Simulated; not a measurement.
# Cm, PBE: a self-consistent calculation at fixed positions

Program: an electronic-structure code (development build), plane waves with its own PAW datasets. The system is an isolated atom, molecule or cluster in a periodic box.

## Input

Lengths are in Å, energies in eV and positions fractional. Keys for the starting density, mixing and convergence are left out.

```yaml
crystal:
  lattice:
    - [9.867478, 0.0, 0.0]
    - [0.0, 9.867478, 0.0]
    - [0.0, 0.0, 9.867478]
  atoms:
    - { symbol: Cm, position: [0.5, 0.5, 0.5], spin: 6.0 }
kpoints:
  mp_grid: { grid: [1, 1, 1], shift: [0.0, 0.0, 0.0] }
magnetization:
  spin_polarized: true
scf:
  occupations: { method: fermi_dirac }
hamiltonian:
  pseudopotentials: { kind: paw }
  xc: pbe
basis:
  ecutwfc: 420
```

## Result

- Free energy: -16191.2990 eV per cell, -16191.2990 eV per atom (its zero depends on the PAW datasets)
- Energy extrapolated to zero smearing: -16191.1570 eV per cell
- Valence electrons: 18
- k-points at the start of the run: 1 (the crystal's symmetry wasn't imposed)
- Spin: collinear
- Total spin moment of the cell: about 6.3 μB

Electrons near each atom are the smooth valence density's integral over a sphere (radii in Å: Cm 1.40). The spheres may overlap, only waves up to 11 Å⁻¹ are summed, and the values aren't ionic charges. The spin moments are the program's own, from other spheres that don't overlap.

| Atom | Electrons | Spin moment, μB |
|---|---|---|
| Cm 1 | 15.39 | 6.34 |

Long-wave Fourier components of the smooth valence density, as its integral over the cell times exp(-iG·r), in electrons:

| h k l | d, Å | Re | Im |
|---|---|---|---|
| 0 0 1 | 9.867 | -16.6 | 0.00 |
| 0 1 0 | 9.867 | -16.6 | 0.00 |
| 1 0 0 | 9.867 | -16.6 | 0.00 |
| 0 1 1 | 6.977 | 15.5 | 0.00 |
| 0 1 -1 | 6.977 | 15.5 | 0.00 |
| 1 0 1 | 6.977 | 15.5 | 0.00 |
| 1 0 -1 | 6.977 | 15.5 | 0.00 |
| 1 1 0 | 6.977 | 15.5 | 0.00 |
| 1 -1 0 | 6.977 | 15.5 | 0.00 |
| 1 1 1 | 5.697 | -14.5 | 0.00 |
| 1 1 -1 | 5.697 | -14.5 | 0.00 |
| 1 -1 1 | 5.697 | -14.5 | 0.00 |
| 1 -1 -1 | 5.697 | -14.5 | 0.00 |
| 0 0 2 | 4.934 | 13.7 | 0.00 |

This state isn't known to be the ground state.
